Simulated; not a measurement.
# La4Fe8, a composed functional: a self-consistent calculation at fixed positions

Program: an electronic-structure code (development build), plane waves with its own PAW datasets. The cell is a slab in vacuum. It was generated, and needn't be a real material.

## Input

Lengths are in Å, energies in eV and positions fractional. Keys for the starting density, mixing and convergence are left out.

```yaml
crystal:
  lattice:
    - [5.923156, 0.0, 0.0]
    - [3.000412, 5.090381, 0.0]
    - [0.0, 0.0, 24.93197874]
  atoms:
    - { symbol: La, position: [0.319593, 0.204896, 0.38254108] }
    - { symbol: La, position: [0.650787, 0.565352, 0.57672365] }
    - { symbol: La, position: [0.932384, 0.03175, 0.34092761] }
    - { symbol: La, position: [0.268456, 0.289364, 0.54519369] }
    - { symbol: Fe, position: [0.758786, 0.787077, 0.45676109] }
    - { symbol: Fe, position: [0.131769, 0.10224, 0.65689655] }
    - { symbol: Fe, position: [0.655743, 0.584174, 0.3597175] }
    - { symbol: Fe, position: [0.004715, 0.881623, 0.56190388] }
    - { symbol: Fe, position: [0.781417, 0.314692, 0.45484871] }
    - { symbol: Fe, position: [0.20209, 0.500458, 0.65907239] }
    - { symbol: Fe, position: [0.260409, 0.742172, 0.46777806] }
    - { symbol: Fe, position: [0.750859, 0.030581, 0.65556485] }
kpoints:
  mp_grid: { grid: [4, 4, 1], shift: [0.0, 0.5, 0.0] }
magnetization:
  spin_polarized: false
scf:
  occupations: { method: fermi_dirac }
  lower_state_search: "off"
hamiltonian:
  pseudopotentials: { kind: paw }
  xc: { exchange: r2scan, correlation: pbesol }
efield:
  axis: 3
  dipole_correction: true
basis:
  ecutwfc: 500
```

## Result

- Free energy: -60991.7417 eV per cell, -5082.6451 eV per atom (its zero depends on the PAW datasets)
- Energy extrapolated to zero smearing: -60991.1738 eV per cell
- Valence electrons: 172
- k-points at the start of the run: 8
- Spin: not polarised

Electrons near each atom are the smooth valence density's integral over a sphere (radii in Å: La 1.40, Fe 1.40). The spheres may overlap, only waves up to 11 Å⁻¹ are summed, and the values aren't ionic charges.

| Atom | Electrons |
|---|---|
| La 1 | 8.21 |
| La 2 | 8.13 |
| La 3 | 8.25 |
| La 4 | 8.19 |
| Fe 5 | 15.13 |
| Fe 6 | 15.15 |
| Fe 7 | 15.19 |
| Fe 8 | 15.21 |
| Fe 9 | 15.16 |
| Fe 10 | 15.10 |
| Fe 11 | 15.12 |
| Fe 12 | 15.11 |

Long-wave Fourier components of the smooth valence density, as its integral over the cell times exp(-iG·r), in electrons:

| h k l | d, Å | Re | Im |
|---|---|---|---|
| 0 0 1 | 24.932 | -131 | 13.4 |
| 0 0 2 | 12.466 | 42.0 | -10.5 |
| 0 0 3 | 8.311 | 26.8 | -8.94 |
| 0 0 4 | 6.233 | -33.9 | 28.4 |
| 1 1 0 | 5.137 | 18.3 | 2.17 |
| 1 0 0 | 5.103 | 21.1 | 10.5 |
| 0 1 0 | 5.090 | 6.67 | 7.80 |
| 1 1 1 | 5.031 | -37.8 | -1.93 |
| 1 1 -1 | 5.031 | 6.27 | 0.65 |
| 1 0 1 | 4.999 | 4.78 | 6.51 |
| 1 0 -1 | 4.999 | -34.5 | -26.5 |
| 0 1 1 | 4.987 | 5.77 | 0.66 |
| 0 1 -1 | 4.987 | -11.7 | -23.8 |
| 0 0 5 | 4.986 | -3.72 | -31.2 |

This state isn't known to be the ground state.
